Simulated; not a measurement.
# GeBaAg2Se3S, PBE: a self-consistent calculation at fixed positions

Program: an electronic-structure code (development build), plane waves with its own PAW datasets. The cell is a crystal's, with a point defect. It was generated, and needn't be a real material.

## Input

Lengths are in Å, energies in eV and positions fractional. Keys for the starting density, mixing and convergence are left out.

```yaml
crystal:
  lattice:
    - [-3.461853, 3.776011, 4.066635]
    - [3.412947, -3.542216, 3.81906]
    - [3.437088, 3.51815, -3.860885]
  atoms:
    - { symbol: Ge, position: [0.492405, 0.497806, 0.99631] }
    - { symbol: Ba, position: [0.989829, 0.977957, 0.991521] }
    - { symbol: Ag, position: [0.705805, 0.209269, 0.498915] }
    - { symbol: Ag, position: [0.267483, 0.779156, 0.486353] }
    - { symbol: Se, position: [0.853124, 0.851515, 0.38099] }
    - { symbol: S, position: [0.46971, 0.461411, 0.613807] }
    - { symbol: Se, position: [0.143362, 0.532463, 0.990407] }
    - { symbol: Se, position: [0.521717, 0.145431, 0.993089] }
kpoints:
  mp_grid: { grid: [3, 4, 4], shift: [0.0, 0.0, 0.0] }
magnetization:
  spin_polarized: false
scf:
  occupations: { method: methfessel_paxton, width: 0.1335 }
  lower_state_search: "off"
hamiltonian:
  pseudopotentials: { kind: paw }
  xc: pbe
total_charge: 1
basis:
  ecutwfc: 420
```

## Result

- Free energy: -42749.3773 eV per cell, -5343.6722 eV per atom (its zero depends on the PAW datasets)
- Energy extrapolated to zero smearing: -42749.3760 eV per cell
- Valence electrons: 115
- k-points at the start of the run: 26
- Spin: not polarised

Electrons near each atom are the smooth valence density's integral over a sphere (radii in Å: Ge 1.40, Ba 1.40, Ag 1.40, Se 1.40, S 1.32). The spheres may overlap, only waves up to 11 Å⁻¹ are summed, and the values aren't ionic charges.

| Atom | Electrons |
|---|---|
| Ge 1 | 13.27 |
| Ba 2 | 7.32 |
| Ag 3 | 17.93 |
| Ag 4 | 17.95 |
| Se 5 | 15.05 |
| S 6 | 5.27 |
| Se 7 | 15.06 |
| Se 8 | 15.07 |

Long-wave Fourier components of the smooth valence density, as its integral over the cell times exp(-iG·r), in electrons:

| h k l | d, Å | Re | Im |
|---|---|---|---|
| 1 0 0 | 5.509 | -13.0 | 0.53 |
| 0 1 -1 | 5.200 | -30.1 | -5.75 |
| 1 0 -1 | 5.199 | -14.3 | -7.62 |
| 0 1 0 | 5.138 | 0.38 | 2.86 |
| 1 -1 0 | 5.006 | -16.1 | -2.82 |
| 0 0 1 | 4.974 | -0.05 | -5.83 |
| 1 1 -1 | 3.938 | -28.4 | 7.30 |
| 1 -1 1 | 3.642 | 13.8 | -4.30 |
| 1 -1 -1 | 3.425 | 13.5 | 5.89 |
| 2 0 -1 | 3.171 | 38.2 | -23.0 |
| 1 1 0 | 3.135 | 25.8 | 35.8 |
| 2 -1 0 | 3.045 | 11.2 | 25.7 |
| 1 1 -2 | 3.042 | 36.7 | 27.8 |
| 0 2 -1 | 3.025 | 36.2 | -26.2 |

This state isn't known to be the ground state.
